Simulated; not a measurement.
# FeSnAg2Se4, PBEsol with spin-orbit coupling: a self-consistent calculation at fixed positions

Program: an electronic-structure code (development build), plane waves with its own PAW datasets. The cell is a known structure type with other elements put in, then strained and with its atoms displaced. It was generated, and needn't be a real material.

## Input

Lengths are in Å, energies in eV and positions fractional. Keys for the starting density, mixing and convergence are left out.

```yaml
crystal:
  lattice:
    - [-0.082201, 5.985769, 0.046878]
    - [5.870512, -0.082201, 0.041974]
    - [2.854083, 2.90703, -5.535839]
  atoms:
    - { symbol: Fe, position: [0.012425, 0.005486, 0.999043], spin: 4, spin_axis: [-0.01373, 0.99988, 0.00783] }
    - { symbol: Sn, position: [0.577254, 0.49094, 0.955315] }
    - { symbol: Ag, position: [0.252975, 0.745175, 0.517652] }
    - { symbol: Ag, position: [0.74871, 0.237567, 0.53306] }
    - { symbol: Se, position: [0.358254, 0.435943, 0.761614] }
    - { symbol: Se, position: [0.643947, 0.134217, 0.241674] }
    - { symbol: Se, position: [0.930755, 0.920799, 0.715088] }
    - { symbol: Se, position: [0.109754, 0.605908, 0.242437] }
kpoints:
  mp_grid: { grid: [4, 4, 3], shift: [0.5, 0.5, 0.0] }
magnetization:
  noncollinear: true
  spin_orbit: true
scf:
  occupations: { method: fermi_dirac }
hamiltonian:
  pseudopotentials: { kind: paw_fr }
  xc: pbesol
basis:
  ecutwfc: 420
```

## Result

- Free energy: -47146.4349 eV per cell, -5893.3044 eV per atom (its zero depends on the PAW datasets)
- Energy extrapolated to zero smearing: -47146.3822 eV per cell
- Valence electrons: 132
- k-points at the start of the run: 48
- Spin: spinor wavefunctions
- Total spin moment of the cell: about (-2.5, 3.0, 0.3) μB

Electrons near each atom are the smooth valence density's integral over a sphere (radii in Å: Fe 1.40, Sn 1.40, Ag 1.40, Se 1.40). The spheres may overlap, only waves up to 11 Å⁻¹ are summed, and the values aren't ionic charges. The spin moments are the program's own, under a smooth weight round each atom that overlaps its neighbours', so an atom can show some of a neighbour's spin and they needn't add up to the total.

| Atom | Electrons | Spin moment (x, y, z), μB |
|---|---|---|
| Fe 1 | 15.21 | -1.96, 2.35, 0.23 |
| Sn 2 | 12.41 | 0.00, 0.01, 0.00 |
| Ag 3 | 18.36 | -0.03, 0.04, 0.00 |
| Ag 4 | 18.21 | -0.03, 0.04, 0.00 |
| Se 5 | 15.40 | -0.03, 0.04, 0.00 |
| Se 6 | 15.17 | -0.04, 0.05, 0.01 |
| Se 7 | 15.26 | -0.05, 0.06, 0.01 |
| Se 8 | 15.02 | -0.06, 0.07, 0.01 |

Long-wave Fourier components of the smooth valence density, as its integral over the cell times exp(-iG·r), in electrons:

| h k l | d, Å | Re | Im |
|---|---|---|---|
| 0 0 1 | 5.579 | -8.17 | 8.14 |
| 1 0 0 | 5.309 | 9.61 | 1.27 |
| 1 0 1 | 5.238 | 5.63 | 0.94 |
| 0 1 0 | 5.226 | 1.27 | -1.64 |
| 0 1 1 | 5.163 | -2.18 | -5.22 |
| 1 -1 0 | 4.249 | -10.1 | 2.35 |
| 1 1 1 | 4.132 | -5.73 | 11.9 |
| 1 -1 -1 | 3.382 | 46.0 | -48.8 |
| 1 -1 1 | 3.379 | 40.4 | 37.0 |
| 1 1 0 | 3.355 | 56.8 | 39.7 |
| 1 1 2 | 3.287 | 41.8 | -51.3 |
| 1 0 -1 | 3.182 | -1.35 | 2.46 |
| 0 1 -1 | 3.163 | 1.01 | -1.29 |
| 1 0 2 | 3.136 | 4.91 | -4.80 |

This state isn't known to be the ground state.
